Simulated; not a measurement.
# SiMn3, PBE: a self-consistent calculation at fixed positions

Program: an electronic-structure code (development build), plane waves with its own PAW datasets. The cell matches entry 1539315 of the Crystallography Open Database, at 1.050 times its volume per atom.

## Input

Lengths are in Å, energies in eV and positions fractional. Keys for the starting density, mixing and convergence are left out.

```yaml
crystal:
  lattice:
    - [0.0, 2.90392218, 2.90392218]
    - [2.90392218, 0.0, 2.90392218]
    - [2.90392218, 2.90392218, 0.0]
  atoms:
    - { symbol: Si, position: [0.0, 0.0, 0.0] }
    - { symbol: Mn, position: [0.5, 0.5, 0.5], spin: 4.5, spin_axis: [1.0, 0.0, 0.0] }
    - { symbol: Mn, position: [0.25, 0.25, 0.25], spin: 4.5, spin_axis: [-0.5, 0.86602, 0.0] }
    - { symbol: Mn, position: [0.75, 0.75, 0.75], spin: 4.5, spin_axis: [-0.49999, -0.86603, 0.0] }
kpoints:
  mp_grid: { grid: [5, 5, 5], shift: [0.0, 0.0, 0.0] }
magnetization:
  noncollinear: true
  spin_orbit: false
scf:
  occupations: { method: fermi_dirac }
hamiltonian:
  pseudopotentials: { kind: paw }
  xc: pbe
basis:
  ecutwfc: 420
```

## Result

- Free energy: -12333.4570 eV per cell, -3083.3642 eV per atom (its zero depends on the PAW datasets)
- Energy extrapolated to zero smearing: -12333.4136 eV per cell
- Valence electrons: 49
- k-points at the start of the run: 10
- Spin: spinor wavefunctions
- Total spin moment of the cell: about (1.0, 0.0, 0.0) μB

Electrons near each atom are the smooth valence density's integral over a sphere (radii in Å: Si 1.40, Mn 1.40). The spheres may overlap, only waves up to 11 Å⁻¹ are summed, and the values aren't ionic charges. The spin moments are the program's own, under a smooth weight round each atom that overlaps its neighbours', so an atom can show some of a neighbour's spin and they needn't add up to the total.

| Atom | Electrons | Spin moment (x, y, z), μB |
|---|---|---|
| Si 1 | 3.70 | 0.02, 0.00, 0.00 |
| Mn 2 | 14.75 | 2.59, 0.00, 0.00 |
| Mn 3 | 14.87 | -0.83, 0.01, 0.00 |
| Mn 4 | 14.87 | -0.83, -0.01, 0.00 |

Long-wave Fourier components of the smooth valence density, as its integral over the cell times exp(-iG·r), in electrons:

| h k l | d, Å | Re | Im |
|---|---|---|---|
| 0 0 1 | 3.353 | -9.65 | 0.00 |
| 0 1 0 | 3.353 | -9.65 | 0.00 |
| 1 0 0 | 3.353 | -9.65 | 0.00 |
| 1 1 1 | 3.353 | -9.65 | 0.00 |
| 0 1 1 | 2.904 | -9.27 | 0.00 |
| 1 0 1 | 2.904 | -9.27 | 0.00 |
| 1 1 0 | 2.904 | -9.27 | 0.00 |
| 0 1 -1 | 2.053 | 23.0 | 0.00 |
| 1 0 -1 | 2.053 | 23.0 | 0.00 |
| 1 1 2 | 2.053 | 23.0 | 0.00 |
| 1 -1 0 | 2.053 | 23.0 | 0.00 |
| 1 2 1 | 2.053 | 23.0 | 0.00 |
| 2 1 1 | 2.053 | 23.0 | 0.00 |
| 0 1 2 | 1.751 | -6.57 | 0.00 |

This state isn't known to be the ground state.
